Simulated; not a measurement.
# Na2Al2H8, a composed functional: a self-consistent calculation at fixed positions

Program: an electronic-structure code (development build), plane waves with its own PAW datasets. The cell is strained, with displaced atoms. It was generated, and needn't be a real material.

## Input

Lengths are in Å, energies in eV and positions fractional. Keys for the starting density, mixing and convergence are left out.

```yaml
crystal:
  lattice:
    - [-0.001238, 4.827897, 0.001234]
    - [4.821917, -0.001238, -0.050718]
    - [2.465782, 2.411981, -5.295669]
  atoms:
    - { symbol: Na, position: [0.368322, 0.137591, 0.751953] }
    - { symbol: Na, position: [0.616026, 0.875227, 0.248677] }
    - { symbol: Al, position: [0.878914, 0.640175, 0.735294] }
    - { symbol: Al, position: [0.128667, 0.390545, 0.248652] }
    - { symbol: H, position: [0.631697, 0.302151, 0.922321] }
    - { symbol: H, position: [0.810512, 0.451734, 0.410918] }
    - { symbol: H, position: [0.941857, 0.79511, 0.922541] }
    - { symbol: H, position: [0.285884, 0.130655, 0.420407] }
    - { symbol: H, position: [0.368395, 0.697072, 0.082907] }
    - { symbol: H, position: [0.197037, 0.565217, 0.580524] }
    - { symbol: H, position: [0.053606, 0.222199, 0.083675] }
    - { symbol: H, position: [0.724806, 0.862376, 0.584485] }
kpoints:
  mp_grid: { grid: [4, 4, 4], shift: [0.0, 0.0, 0.5] }
magnetization:
  spin_polarized: false
scf:
  occupations: { method: fermi_dirac, width: 0.0108 }
  lower_state_search: "off"
hamiltonian:
  pseudopotentials: { kind: paw }
  xc: { exchange: r2scan, correlation: pbesol }
basis:
  ecutwfc: 500
```

## Result

- Free energy: -4198.0963 eV per cell, -349.8414 eV per atom (its zero depends on the PAW datasets)
- Energy extrapolated to zero smearing: -4198.0963 eV per cell
- Valence electrons: 32
- k-points at the start of the run: 32
- Spin: not polarised

Electrons near each atom are the smooth valence density's integral over a sphere (radii in Å: Na 1.40, Al 1.40, H 0.66). The spheres may overlap, only waves up to 11 Å⁻¹ are summed, and the values aren't ionic charges.

| Atom | Electrons |
|---|---|
| Na 1 | 8.29 |
| Na 2 | 8.31 |
| Al 3 | 2.46 |
| Al 4 | 2.47 |
| H 5 | 0.71 |
| H 6 | 0.74 |
| H 7 | 0.69 |
| H 8 | 0.71 |
| H 9 | 0.74 |
| H 10 | 0.73 |
| H 11 | 0.71 |
| H 12 | 0.75 |

Long-wave Fourier components of the smooth valence density, as the integral over the cell of the density times exp(-iG·r), in electrons:

| h k l | d, Å | Re | Im |
|---|---|---|---|
| 0 0 1 | 5.270 | 0.09 | -0.09 |
| 0 1 1 | 4.420 | 8.61 | -0.41 |
| 1 0 0 | 4.390 | -8.09 | -0.54 |
| 1 0 1 | 4.388 | 7.73 | 0.50 |
| 0 1 0 | 4.350 | 7.72 | -0.16 |
| 1 -1 0 | 3.412 | 0.48 | 0.02 |
| 1 1 1 | 3.411 | -0.70 | 0.05 |
| 1 -1 -1 | 2.884 | -13.7 | -1.22 |
| 1 1 2 | 2.882 | 14.0 | 0.14 |
| 0 1 2 | 2.868 | -6.91 | 0.45 |
| 1 -1 1 | 2.845 | 13.9 | 1.42 |
| 1 1 0 | 2.845 | -13.8 | -0.01 |
| 1 0 -1 | 2.841 | -7.78 | -0.44 |
| 1 0 2 | 2.840 | 7.93 | 0.33 |

This state isn't known to be the ground state.
